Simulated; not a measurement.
# Mo2B6Pr, r2SCAN: a self-consistent calculation at fixed positions

Program: an electronic-structure code (development build), plane waves with its own PAW datasets. The cell is a known structure type with other elements put in, at an estimated volume. It was generated, and needn't be a real material.

## Input

Lengths are in Å, energies in eV and positions fractional. Keys for the starting density, mixing and convergence are left out.

```yaml
crystal:
  lattice:
    - [0.0, 0.0, 3.209681]
    - [3.39386, -4.303372, 1.60484]
    - [3.39386, 4.303372, -1.60484]
  atoms:
    - { symbol: Mo, position: [0.152, 0.848, 0.152] }
    - { symbol: Mo, position: [0.848, 0.152, 0.848] }
    - { symbol: B, position: [0.33, 0.88, 0.54] }
    - { symbol: B, position: [0.67, 0.12, 0.46] }
    - { symbol: B, position: [0.67, 0.54, 0.88] }
    - { symbol: B, position: [0.33, 0.46, 0.12] }
    - { symbol: B, position: [0.5, 0.865, 0.865] }
    - { symbol: B, position: [0.5, 0.135, 0.135] }
    - { symbol: Pr, position: [0.0, 0.5, 0.5] }
kpoints:
  mp_grid: { grid: [6, 4, 4], shift: [0.0, 0.5, 0.5] }
magnetization:
  spin_polarized: false
scf:
  occupations: { method: fermi_dirac }
  lower_state_search: standard
hamiltonian:
  pseudopotentials: { kind: paw }
  xc: r2scan
basis:
  ecutwfc: 500
```

## Result

- Free energy: -17823.5964 eV per cell, -1980.3996 eV per atom (its zero depends on the PAW datasets)
- Energy extrapolated to zero smearing: -17823.4751 eV per cell
- Valence electrons: 59
- k-points at the start of the run: 32
- Spin: not polarised

Electrons near each atom are the smooth valence density's integral over a sphere (radii in Å: Mo 1.40, B 1.15, Pr 1.40). The spheres may overlap, only waves up to 11 Å⁻¹ are summed, and the values aren't ionic charges.

| Atom | Electrons |
|---|---|
| Mo 1 | 13.29 |
| Mo 2 | 13.29 |
| B 3 | 3.02 |
| B 4 | 3.02 |
| B 5 | 3.02 |
| B 6 | 3.02 |
| B 7 | 3.45 |
| B 8 | 3.45 |
| Pr 9 | 10.70 |

Long-wave Fourier components of the smooth valence density, as its integral over the cell times exp(-iG·r), in electrons:

| h k l | d, Å | Re | Im |
|---|---|---|---|
| 0 0 1 | 5.330 | 5.46 | 0.00 |
| 0 1 0 | 5.330 | 5.46 | 0.00 |
| 0 1 -1 | 4.303 | 1.24 | 0.00 |
| 0 1 1 | 3.394 | 17.9 | 0.00 |
| 1 0 0 | 3.007 | 9.00 | 0.00 |
| 1 1 -1 | 3.007 | 9.00 | 0.00 |
| 1 0 -1 | 2.902 | 9.38 | 0.00 |
| 1 1 0 | 2.902 | 9.38 | 0.00 |
| 0 0 2 | 2.665 | 1.81 | 0.00 |
| 0 2 0 | 2.665 | 1.81 | 0.00 |
| 0 1 -2 | 2.643 | -14.6 | 0.00 |
| 0 2 -1 | 2.643 | -14.6 | 0.00 |
| 1 1 -2 | 2.406 | -9.41 | 0.00 |
| 1 2 -1 | 2.406 | -9.41 | 0.00 |

This state isn't known to be the ground state.
